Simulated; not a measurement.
# Ga3P, PBEsol: a self-consistent calculation at fixed positions

Program: an electronic-structure code (development build), plane waves with its own PAW datasets. The cell is a known structure type with other elements put in, at an estimated volume. It was generated, and needn't be a real material.

## Input

Lengths are in Å, energies in eV and positions fractional. Keys for the starting density, mixing and convergence are left out.

```yaml
crystal:
  lattice:
    - [4.193958, 0.0, 0.0]
    - [0.0, 4.193958, 0.0]
    - [0.0, 0.0, 4.193958]
  atoms:
    - { symbol: Ga, position: [0.0, 0.5, 0.5] }
    - { symbol: Ga, position: [0.5, 0.0, 0.5] }
    - { symbol: Ga, position: [0.5, 0.5, 0.0] }
    - { symbol: P, position: [0.0, 0.0, 0.0] }
kpoints:
  mp_grid: { grid: [4, 4, 4], shift: [0.0, 0.0, 0.0] }
magnetization:
  spin_polarized: false
scf:
  occupations: { method: tetrahedron }
  lower_state_search: "off"
hamiltonian:
  pseudopotentials: { kind: paw }
  xc: pbesol
basis:
  ecutwfc: 420
```

## Result

- Free energy: -11969.1093 eV per cell, -2992.2773 eV per atom (its zero depends on the PAW datasets)
- Valence electrons: 44
- k-points at the start of the run: 10
- Spin: not polarised

Electrons near each atom are the smooth valence density's integral over a sphere (radii in Å: Ga 1.40, P 1.39). The spheres may overlap, only waves up to 11 Å⁻¹ are summed, and the values aren't ionic charges.

| Atom | Electrons |
|---|---|
| Ga 1 | 11.80 |
| Ga 2 | 11.80 |
| Ga 3 | 11.80 |
| P 4 | 4.15 |

Long-wave Fourier components of the smooth valence density, as its integral over the cell times exp(-iG·r), in electrons:

| h k l | d, Å | Re | Im |
|---|---|---|---|
| 0 0 1 | 4.194 | -7.57 | 0.00 |
| 0 1 0 | 4.194 | -7.57 | 0.00 |
| 1 0 0 | 4.194 | -7.57 | 0.00 |
| 0 1 1 | 2.966 | -7.31 | 0.00 |
| 0 1 -1 | 2.966 | -7.31 | 0.00 |
| 1 0 1 | 2.966 | -7.31 | 0.00 |
| 1 0 -1 | 2.966 | -7.31 | 0.00 |
| 1 1 0 | 2.966 | -7.31 | 0.00 |
| 1 -1 0 | 2.966 | -7.31 | 0.00 |
| 1 1 1 | 2.421 | 24.7 | 0.00 |
| 1 1 -1 | 2.421 | 24.7 | 0.00 |
| 1 -1 1 | 2.421 | 24.7 | 0.00 |
| 1 -1 -1 | 2.421 | 24.7 | 0.00 |
| 0 0 2 | 2.097 | 22.0 | 0.00 |

This state isn't known to be the ground state.
